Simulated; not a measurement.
# Ni4O8Ag8, r2SCAN: a self-consistent calculation at fixed positions

Program: an electronic-structure code (development build), plane waves with its own PAW datasets. The cell is strained, with displaced atoms. It was generated, and needn't be a real material.

## Input

Lengths are in Å, energies in eV and positions fractional. Keys for the starting density, mixing and convergence are left out.

```yaml
crystal:
  lattice:
    - [2.58572, 4.289428, 0.082034]
    - [5.055821, -2.792865, -0.0571]
    - [-0.830119, 1.260791, -7.665244]
  atoms:
    - { symbol: Ni, position: [0.005158, 0.984272, 0.995765] }
    - { symbol: Ni, position: [0.01321, 0.493386, 0.986297] }
    - { symbol: Ni, position: [0.529051, 0.270701, 0.999623] }
    - { symbol: Ni, position: [0.502487, 0.743674, 0.994545] }
    - { symbol: O, position: [0.199642, 0.22059, 0.875183] }
    - { symbol: O, position: [0.213758, 0.723587, 0.872565] }
    - { symbol: O, position: [0.715911, 0.470783, 0.874411] }
    - { symbol: O, position: [0.708731, 0.989241, 0.877081] }
    - { symbol: O, position: [0.300394, 0.011049, 0.117308] }
    - { symbol: O, position: [0.305166, 0.510839, 0.13479] }
    - { symbol: O, position: [0.811261, 0.255423, 0.11884] }
    - { symbol: O, position: [0.830534, 0.778184, 0.131035] }
    - { symbol: Ag, position: [0.39832, 0.407706, 0.658613] }
    - { symbol: Ag, position: [0.40584, 0.909268, 0.64693] }
    - { symbol: Ag, position: [0.911052, 0.148511, 0.633893] }
    - { symbol: Ag, position: [0.904348, 0.670395, 0.631537] }
    - { symbol: Ag, position: [0.122051, 0.329704, 0.355073] }
    - { symbol: Ag, position: [0.119495, 0.830371, 0.341976] }
    - { symbol: Ag, position: [0.594453, 0.080433, 0.348996] }
    - { symbol: Ag, position: [0.608565, 0.587914, 0.354082] }
kpoints:
  mp_grid: { grid: [4, 3, 3], shift: [0.0, 0.0, 0.5] }
magnetization:
  spin_polarized: false
scf:
  occupations: { method: fermi_dirac }
  lower_state_search: "off"
hamiltonian:
  pseudopotentials: { kind: paw }
  xc: r2scan
basis:
  ecutwfc: 500
```

## Result

- Free energy: -88749.5920 eV per cell, -4437.4796 eV per atom (its zero depends on the PAW datasets)
- Energy extrapolated to zero smearing: -88749.3975 eV per cell
- Valence electrons: 272
- k-points at the start of the run: 19
- Spin: not polarised

Electrons near each atom are the smooth valence density's integral over a sphere (radii in Å: Ni 1.38, O 0.95, Ag 1.40). The spheres may overlap, only waves up to 11 Å⁻¹ are summed, and the values aren't ionic charges.

| Atom | Electrons |
|---|---|
| Ni 1 | 19.13 |
| Ni 2 | 18.79 |
| Ni 3 | 18.96 |
| Ni 4 | 18.58 |
| O 5 | 5.70 |
| O 6 | 5.77 |
| O 7 | 5.77 |
| O 8 | 5.73 |
| O 9 | 5.72 |
| O 10 | 5.72 |
| O 11 | 5.75 |
| O 12 | 5.70 |
| Ag 13 | 18.14 |
| Ag 14 | 18.15 |
| Ag 15 | 18.15 |
| Ag 16 | 18.15 |
| Ag 17 | 18.15 |
| Ag 18 | 18.22 |
| Ag 19 | 18.13 |
| Ag 20 | 18.14 |

Long-wave Fourier components of the smooth valence density, as the integral over the cell of the density times exp(-iG·r), in electrons:

| h k l | d, Å | Re | Im |
|---|---|---|---|
| 0 0 1 | 7.689 | 14.7 | 0.47 |
| 0 1 0 | 5.694 | 0.65 | 2.09 |
| 1 0 0 | 4.992 | -0.16 | -3.05 |
| 0 1 -1 | 4.984 | -3.89 | 0.22 |
| 1 0 1 | 4.337 | -0.72 | 2.20 |
| 0 1 1 | 4.253 | -2.03 | -1.87 |
| 1 0 -1 | 4.051 | 0.74 | 0.50 |
| 1 1 0 | 3.849 | 4.16 | 2.53 |
| 0 0 2 | 3.844 | 28.7 | 3.50 |
| 1 -1 0 | 3.665 | 2.14 | 0.15 |
| 1 -1 1 | 3.536 | -4.39 | 0.11 |
| 1 1 -1 | 3.518 | 7.82 | 1.38 |
| 0 1 -2 | 3.461 | -2.72 | 4.39 |
| 1 1 1 | 3.370 | 8.09 | 1.71 |

This state isn't known to be the ground state. Spin polarisation was switched off, and a magnetic state may lie much lower.
